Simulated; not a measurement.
# Ba2Ni2F8, r2SCAN: a self-consistent calculation at fixed positions

Program: an electronic-structure code (development build), plane waves with its own PAW datasets. The cell is a slab in vacuum. It was generated, and needn't be a real material.

## Input

Lengths are in Å, energies in eV and positions fractional. Keys for the starting density, mixing and convergence are left out.

```yaml
crystal:
  lattice:
    - [5.691374, 0.0, 0.0]
    - [-0.115889, -7.772894, 0.0]
    - [0.0, 0.0, 12.084158]
  atoms:
    - { symbol: Ba, position: [0.230545, 0.688406, 0.027015] }
    - { symbol: Ba, position: [0.725473, 0.262459, 0.121035] }
    - { symbol: Ni, position: [0.233234, 0.073185, 0.258936] }
    - { symbol: Ni, position: [0.764269, 0.749751, 0.214389] }
    - { symbol: F, position: [0.46112, 0.286754, 0.305195] }
    - { symbol: F, position: [0.959079, 0.562699, 0.175904] }
    - { symbol: F, position: [0.990411, 0.211558, 0.283885] }
    - { symbol: F, position: [0.491953, 0.604798, 0.179336] }
    - { symbol: F, position: [0.078853, 0.853118, 0.237756] }
    - { symbol: F, position: [0.576922, 0.954391, 0.24777] }
    - { symbol: F, position: [0.269105, 0.134186, 0.110801] }
    - { symbol: F, position: [0.780127, 0.815267, 0.047373] }
kpoints:
  mp_grid: { grid: [3, 3, 1], shift: [0.5, 0.5, 0.0] }
magnetization:
  spin_polarized: false
scf:
  occupations: { method: fermi_dirac }
  lower_state_search: "off"
hamiltonian:
  pseudopotentials: { kind: paw }
  xc: r2scan
basis:
  ecutwfc: 500
```

## Result

- Free energy: -30103.3712 eV per cell, -2508.6143 eV per atom (its zero depends on the PAW datasets)
- Energy extrapolated to zero smearing: -30103.2016 eV per cell
- Valence electrons: 112
- k-points at the start of the run: 5
- Spin: not polarised

Electrons near each atom are the smooth valence density's integral over a sphere (radii in Å: Ba 1.40, Ni 1.38, F 0.96). The spheres may overlap, only waves up to 11 Å⁻¹ are summed, and the values aren't ionic charges.

| Atom | Electrons |
|---|---|
| Ba 1 | 7.29 |
| Ba 2 | 7.28 |
| Ni 3 | 17.90 |
| Ni 4 | 17.72 |
| F 5 | 6.65 |
| F 6 | 6.73 |
| F 7 | 6.74 |
| F 8 | 6.72 |
| F 9 | 6.72 |
| F 10 | 6.69 |
| F 11 | 6.73 |
| F 12 | 6.70 |

Long-wave Fourier components of the smooth valence density, as its integral over the cell times exp(-iG·r), in electrons:

| h k l | d, Å | Re | Im |
|---|---|---|---|
| 0 0 1 | 12.084 | 32.9 | -89.2 |
| 0 1 0 | 7.773 | 17.9 | 10.8 |
| 0 1 1 | 6.537 | 1.84 | -2.91 |
| 0 1 -1 | 6.537 | -6.36 | 32.5 |
| 0 0 2 | 6.042 | -50.1 | -30.1 |
| 1 0 0 | 5.691 | 3.23 | 0.17 |
| 1 0 1 | 5.148 | 2.74 | 2.49 |
| 1 0 -1 | 5.148 | 1.46 | 7.25 |
| 0 1 2 | 4.770 | -1.94 | 6.52 |
| 0 1 -2 | 4.770 | -31.1 | -3.15 |
| 1 -1 0 | 4.625 | 23.3 | -18.7 |
| 1 1 0 | 4.559 | -20.4 | -8.27 |
| 1 -1 1 | 4.319 | -16.5 | -24.2 |
| 1 -1 -1 | 4.319 | 19.8 | 21.7 |

This state isn't known to be the ground state.
